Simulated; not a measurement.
# DyAs, a composed functional +U: a self-consistent calculation at fixed positions

Program: an electronic-structure code (development build), plane waves with its own PAW datasets. The cell is a known structure type with other elements put in, then strained and with its atoms displaced. It was generated, and needn't be a real material.

## Input

Lengths are in Å, energies in eV and positions fractional. Keys for the starting density, mixing and convergence are left out.

```yaml
crystal:
  lattice:
    - [-0.012518, 3.028442, 2.970557]
    - [2.96945, -0.007492, 2.965531]
    - [2.982794, 3.03676, -0.020836]
  atoms:
    - { symbol: Dy, position: [0.068598, 0.905353, 0.02776] }
    - { symbol: As, position: [0.552223, 0.489465, 0.470493] }
kpoints:
  mp_grid: { grid: [5, 5, 5], shift: [0.5, 0.0, 0.0] }
magnetization:
  spin_polarized: false
scf:
  occupations: { method: fermi_dirac, width: 0.0269 }
hamiltonian:
  pseudopotentials: { kind: paw }
  xc: { exchange: { slater: 0.53, pbe: 0.47 }, correlation: pbe }
  hubbard:
    projectors: all-electron-ortho-atomic
    sites: [{ species: Dy, l: f, u_eff: 7.27 }]
basis:
  ecutwfc: 420
```

## Result

- Free energy: -15239.8644 eV per cell, -7619.9322 eV per atom (its zero depends on the PAW datasets)
- Energy extrapolated to zero smearing: -15239.8615 eV per cell
- Valence electrons: 35
- k-points at the start of the run: 63
- Spin: not polarised

Electrons near each atom are the smooth valence density's integral over a sphere (radii in Å: Dy 1.40, As 1.40). The spheres may overlap, only waves up to 11 Å⁻¹ are summed, and the values aren't ionic charges.

| Atom | Electrons |
|---|---|
| Dy 1 | 17.95 |
| As 2 | 14.04 |

Eigenvalues of the Hubbard occupation matrices (for one spin):

- Dy 1 4f: 0.00 0.00 0.94 0.98 0.99 0.99 1.00

Long-wave Fourier components of the smooth valence density, as its integral over the cell times exp(-iG·r), in electrons:

| h k l | d, Å | Re | Im |
|---|---|---|---|
| 0 0 1 | 3.479 | 2.93 | -4.47 |
| 1 0 0 | 3.466 | 2.26 | -2.28 |
| 0 1 0 | 3.458 | 0.57 | 7.10 |
| 1 1 1 | 3.447 | 2.97 | 0.69 |
| 1 0 1 | 3.036 | 20.6 | -8.72 |
| 0 1 1 | 2.982 | 21.3 | 7.65 |
| 1 1 0 | 2.978 | 22.1 | -0.54 |
| 0 1 -1 | 2.132 | 14.3 | 5.65 |
| 1 1 2 | 2.128 | 16.8 | -0.91 |
| 1 -1 0 | 2.127 | 11.9 | -10.9 |
| 2 1 1 | 2.121 | 15.4 | -6.97 |
| 1 0 -1 | 2.117 | 15.6 | -6.06 |
| 1 2 1 | 2.098 | 15.2 | 5.01 |
| 1 0 2 | 1.829 | -0.89 | -5.79 |

This state isn't known to be the ground state.
